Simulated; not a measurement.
# CePt3, PBE: a self-consistent calculation at fixed positions

Program: an electronic-structure code (development build), plane waves with its own PAW datasets. The cell is a known structure type with other elements put in, at an estimated volume. It was generated, and needn't be a real material.

## Input

Lengths are in Å, energies in eV and positions fractional. Keys for the starting density, mixing and convergence are left out.

```yaml
crystal:
  lattice:
    - [4.290721, 0.0, 0.0]
    - [0.0, 4.290721, 0.0]
    - [0.0, 0.0, 4.290721]
  atoms:
    - { symbol: Ce, position: [0.0, 0.0, 0.0] }
    - { symbol: Pt, position: [0.0, 0.5, 0.5] }
    - { symbol: Pt, position: [0.5, 0.0, 0.5] }
    - { symbol: Pt, position: [0.5, 0.5, 0.0] }
kpoints:
  mp_grid: { grid: [4, 4, 4], shift: [0.0, 0.0, 0.0] }
magnetization:
  spin_polarized: false
scf:
  occupations: { method: fermi_dirac }
  lower_state_search: "off"
hamiltonian:
  pseudopotentials: { kind: paw }
  xc: pbe
basis:
  ecutwfc: 420
```

## Result

- Free energy: -44148.2388 eV per cell, -11037.0597 eV per atom (its zero depends on the PAW datasets)
- Energy extrapolated to zero smearing: -44148.1667 eV per cell
- Valence electrons: 66
- k-points at the start of the run: 10
- Spin: not polarised

Electrons near each atom are the smooth valence density's integral over a sphere (radii in Å: Ce 1.40, Pt 1.40). The spheres may overlap, only waves up to 11 Å⁻¹ are summed, and the values aren't ionic charges.

| Atom | Electrons |
|---|---|
| Ce 1 | 9.39 |
| Pt 2 | 16.84 |
| Pt 3 | 16.84 |
| Pt 4 | 16.84 |

Long-wave Fourier components of the smooth valence density, as its integral over the cell times exp(-iG·r), in electrons:

| h k l | d, Å | Re | Im |
|---|---|---|---|
| 0 0 1 | 4.291 | -6.70 | 0.00 |
| 0 1 0 | 4.291 | -6.70 | 0.00 |
| 1 0 0 | 4.291 | -6.70 | 0.00 |
| 0 1 1 | 3.034 | -6.35 | 0.00 |
| 0 1 -1 | 3.034 | -6.35 | 0.00 |
| 1 0 1 | 3.034 | -6.35 | 0.00 |
| 1 0 -1 | 3.034 | -6.35 | 0.00 |
| 1 1 0 | 3.034 | -6.35 | 0.00 |
| 1 -1 0 | 3.034 | -6.35 | 0.00 |
| 1 1 1 | 2.477 | 29.3 | 0.00 |
| 1 1 -1 | 2.477 | 29.3 | 0.00 |
| 1 -1 1 | 2.477 | 29.3 | 0.00 |
| 1 -1 -1 | 2.477 | 29.3 | 0.00 |
| 0 0 2 | 2.145 | 23.4 | 0.00 |

This state isn't known to be the ground state.
